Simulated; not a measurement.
# Bi2H4Ir4, a composed functional: a self-consistent calculation at fixed positions

Program: an electronic-structure code (development build), plane waves with its own PAW datasets. The cell is a known structure type with other elements put in, then strained and with its atoms displaced. It was generated, and needn't be a real material.

## Input

Lengths are in Å, energies in eV and positions fractional. Keys for the starting density, mixing and convergence are left out.

```yaml
crystal:
  lattice:
    - [-0.106877, 0.042636, 3.753078]
    - [6.303666, 0.106607, -0.010619]
    - [3.194603, 5.872336, 1.937828]
  atoms:
    - { symbol: Bi, position: [0.852349, 0.848539, 0.301986] }
    - { symbol: Bi, position: [0.140838, 0.141887, 0.698257] }
    - { symbol: H, position: [0.155787, 0.671518, 0.681825] }
    - { symbol: H, position: [0.846201, 0.35422, 0.319427] }
    - { symbol: H, position: [0.833506, 0.499558, 0.005246] }
    - { symbol: Ir, position: [0.485002, 0.120656, 0.996727] }
    - { symbol: Ir, position: [0.232479, 0.596118, 0.558538] }
    - { symbol: Ir, position: [0.760544, 0.153942, 0.444591] }
    - { symbol: H, position: [0.239074, 0.665543, 0.995212] }
    - { symbol: Ir, position: [0.938576, 0.676639, 0.005212] }
kpoints:
  mp_grid: { grid: [5, 4, 3], shift: [0.0, 0.0, 0.5] }
magnetization:
  spin_polarized: false
scf:
  occupations: { method: gaussian, width: 0.0492 }
  lower_state_search: "off"
hamiltonian:
  pseudopotentials: { kind: paw }
  xc: { exchange: r2scan, correlation: pbesol }
basis:
  ecutwfc: 500
```

## Result

- Free energy: -72740.5228 eV per cell, -7274.0523 eV per atom (its zero depends on the PAW datasets)
- Energy extrapolated to zero smearing: -72740.5204 eV per cell
- Valence electrons: 102
- k-points at the start of the run: 31
- Spin: not polarised

Electrons near each atom are the smooth valence density's integral over a sphere (radii in Å: Bi 1.40, H 0.66, Ir 1.40). The spheres may overlap, only waves up to 11 Å⁻¹ are summed, and the values aren't ionic charges.

| Atom | Electrons |
|---|---|
| Bi 1 | 13.35 |
| Bi 2 | 13.36 |
| H 3 | 1.52 |
| H 4 | 1.63 |
| H 5 | 1.40 |
| Ir 6 | 16.00 |
| Ir 7 | 16.79 |
| Ir 8 | 16.81 |
| H 9 | 1.60 |
| Ir 10 | 17.13 |

Long-wave Fourier components of the smooth valence density, as its integral over the cell times exp(-iG·r), in electrons:

| h k l | d, Å | Re | Im |
|---|---|---|---|
| 0 0 1 | 5.794 | -4.95 | 0.10 |
| 0 1 1 | 5.615 | 12.3 | 1.12 |
| 0 1 0 | 5.456 | 12.5 | 0.57 |
| 1 0 1 | 3.594 | 17.1 | 2.73 |
| 1 0 0 | 3.546 | 13.9 | 3.31 |
| 0 1 2 | 3.344 | -4.40 | 10.8 |
| 1 -1 0 | 3.268 | -9.04 | -4.62 |
| 0 1 -1 | 3.244 | -5.43 | 9.89 |
| 1 1 1 | 3.181 | -15.6 | -0.54 |
| 0 2 1 | 3.149 | 13.0 | 2.61 |
| 0 0 2 | 2.897 | 22.5 | -0.47 |
| 1 -1 1 | 2.850 | -0.28 | -28.8 |
| 1 -1 -1 | 2.843 | 1.62 | -29.2 |
| 1 1 2 | 2.833 | -7.23 | 23.9 |

This state isn't known to be the ground state.
